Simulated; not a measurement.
# Ni2SrSb2, PBE: a self-consistent calculation at fixed positions

Program: an electronic-structure code (development build), plane waves with its own PAW datasets. The cell matches entry 1538260 of the Crystallography Open Database, at 0.989 times its volume per atom.

## Input

Lengths are in Å, energies in eV and positions fractional. Keys for the starting density, mixing and convergence are left out.

```yaml
crystal:
  lattice:
    - [0.0, 4.40365, 0.0]
    - [4.40365, 0.0, 0.0]
    - [2.201825, 2.201825, -5.319749]
  atoms:
    - { symbol: Ni, position: [0.75, 0.25, 0.5] }
    - { symbol: Ni, position: [0.25, 0.75, 0.5] }
    - { symbol: Sr, position: [0.0, 0.0, 0.0] }
    - { symbol: Sb, position: [0.375, 0.375, 0.25] }
    - { symbol: Sb, position: [0.625, 0.625, 0.75] }
kpoints:
  mp_grid: { grid: [5, 5, 4], shift: [0.5, 0.5, 0.0] }
magnetization:
  spin_polarized: false
scf:
  occupations: { method: fermi_dirac, width: 0.1399 }
  lower_state_search: "off"
hamiltonian:
  pseudopotentials: { kind: paw }
  xc: pbe
basis:
  ecutwfc: 420
```

## Result

- Free energy: -28194.9262 eV per cell, -5638.9852 eV per atom (its zero depends on the PAW datasets)
- Energy extrapolated to zero smearing: -28194.8399 eV per cell
- Valence electrons: 76
- k-points at the start of the run: 33
- Spin: not polarised

Electrons near each atom are the smooth valence density's integral over a sphere (radii in Å: Ni 1.38, Sr 1.40, Sb 1.40). The spheres may overlap, only waves up to 11 Å⁻¹ are summed, and the values aren't ionic charges.

| Atom | Electrons |
|---|---|
| Ni 1 | 17.64 |
| Ni 2 | 17.64 |
| Sr 3 | 8.06 |
| Sb 4 | 13.37 |
| Sb 5 | 13.37 |

Long-wave Fourier components of the smooth valence density, as the integral over the cell of the density times exp(-iG·r), in electrons:

| h k l | d, Å | Re | Im |
|---|---|---|---|
| 0 0 1 | 5.320 | -25.3 | 0.00 |
| 0 1 0 | 4.069 | -9.24 | 0.00 |
| 0 1 1 | 4.069 | -9.24 | 0.00 |
| 1 0 0 | 4.069 | -9.24 | 0.00 |
| 1 0 1 | 4.069 | -9.24 | 0.00 |
| 1 1 1 | 3.114 | -4.71 | 0.00 |
| 1 -1 0 | 3.114 | -4.71 | 0.00 |
| 0 1 2 | 2.762 | 15.8 | 0.00 |
| 0 1 -1 | 2.762 | 15.8 | 0.00 |
| 1 0 2 | 2.762 | 15.8 | 0.00 |
| 1 0 -1 | 2.762 | 15.8 | 0.00 |
| 1 1 0 | 2.687 | 29.7 | 0.00 |
| 1 1 2 | 2.687 | 29.7 | 0.00 |
| 1 -1 1 | 2.687 | 29.7 | 0.00 |

This state isn't known to be the ground state. Spin polarisation was switched off, and a magnetic state may lie much lower.
